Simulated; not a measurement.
# FeCl2, a composed functional: a self-consistent calculation at fixed positions

Program: an electronic-structure code (development build), plane waves with its own PAW datasets. The cell matches entry 9014952 of the Crystallography Open Database, at 1.010 times its volume per atom.

## Input

Lengths are in Å, energies in eV and positions fractional. Keys for the starting density, mixing and convergence are left out.

```yaml
crystal:
  lattice:
    - [1.802232, 3.121554, 0.0]
    - [-1.802232, 3.121554, 0.0]
    - [0.0, -2.081036, 5.814776]
  atoms:
    - { symbol: Fe, position: [0.0, 0.0, 0.0], spin: 4.0 }
    - { symbol: Cl, position: [0.58793, 0.58794, 0.7638] }
    - { symbol: Cl, position: [0.41207, 0.41206, 0.2362] }
kpoints:
  mp_grid: { grid: [4, 4, 2], shift: [0, 0, 0] }
magnetization:
  spin_polarized: true
scf:
  occupations: { method: methfessel_paxton, width: 0.0469 }
hamiltonian:
  pseudopotentials: { kind: paw }
  xc: { preset: r2scan0, exx: 0.211 }
basis:
  ecutwfc: 500
```

## Result

The hybrid ran on the mesh above. Its free energy and density were then corrected to a 6×6×3 mesh, by adding the change that an r2SCAN run showed between the two meshes.

- Free energy: -6654.9679 eV per cell, -2218.3226 eV per atom (its zero depends on the PAW datasets)
- Valence electrons: 30
- k-points at the start of the run: 14
- Spin: collinear
- Total spin moment of the cell: about 4.0 μB

Electrons near each atom are the smooth valence density's integral over a sphere (radii in Å: Fe 1.40, Cl 1.28). The spheres may overlap, only waves up to 11 Å⁻¹ are summed, and the values aren't ionic charges. The spin moments are the program's own, from other spheres that don't overlap.

| Atom | Electrons | Spin moment, μB |
|---|---|---|
| Fe 1 | 15.00 | 3.65 |
| Cl 2 | 6.30 | 0.10 |
| Cl 3 | 6.30 | 0.10 |

Long-wave Fourier components of the smooth valence density, as its integral over the cell times exp(-iG·r), in electrons:

| h k l | d, Å | Re | Im |
|---|---|---|---|
| 0 0 1 | 5.815 | 15.2 | 0.00 |
| 1 1 -1 | 3.073 | 5.27 | 0.00 |
| 0 1 0 | 3.073 | 5.19 | 0.00 |
| 1 0 0 | 3.073 | 5.19 | 0.00 |
| 1 1 0 | 2.939 | 14.1 | 0.00 |
| 0 1 -1 | 2.939 | 14.2 | 0.00 |
| 1 0 -1 | 2.939 | 14.2 | 0.00 |
| 0 0 2 | 2.907 | 4.59 | 0.00 |
| 0 1 1 | 2.538 | 6.94 | 0.00 |
| 1 1 -2 | 2.538 | 7.10 | 0.00 |
| 1 0 1 | 2.538 | 6.94 | 0.00 |
| 1 1 1 | 2.326 | 13.6 | 0.00 |
| 0 1 -2 | 2.326 | 13.8 | 0.00 |
| 1 0 -2 | 2.326 | 13.8 | 0.00 |

This state isn't known to be the ground state.
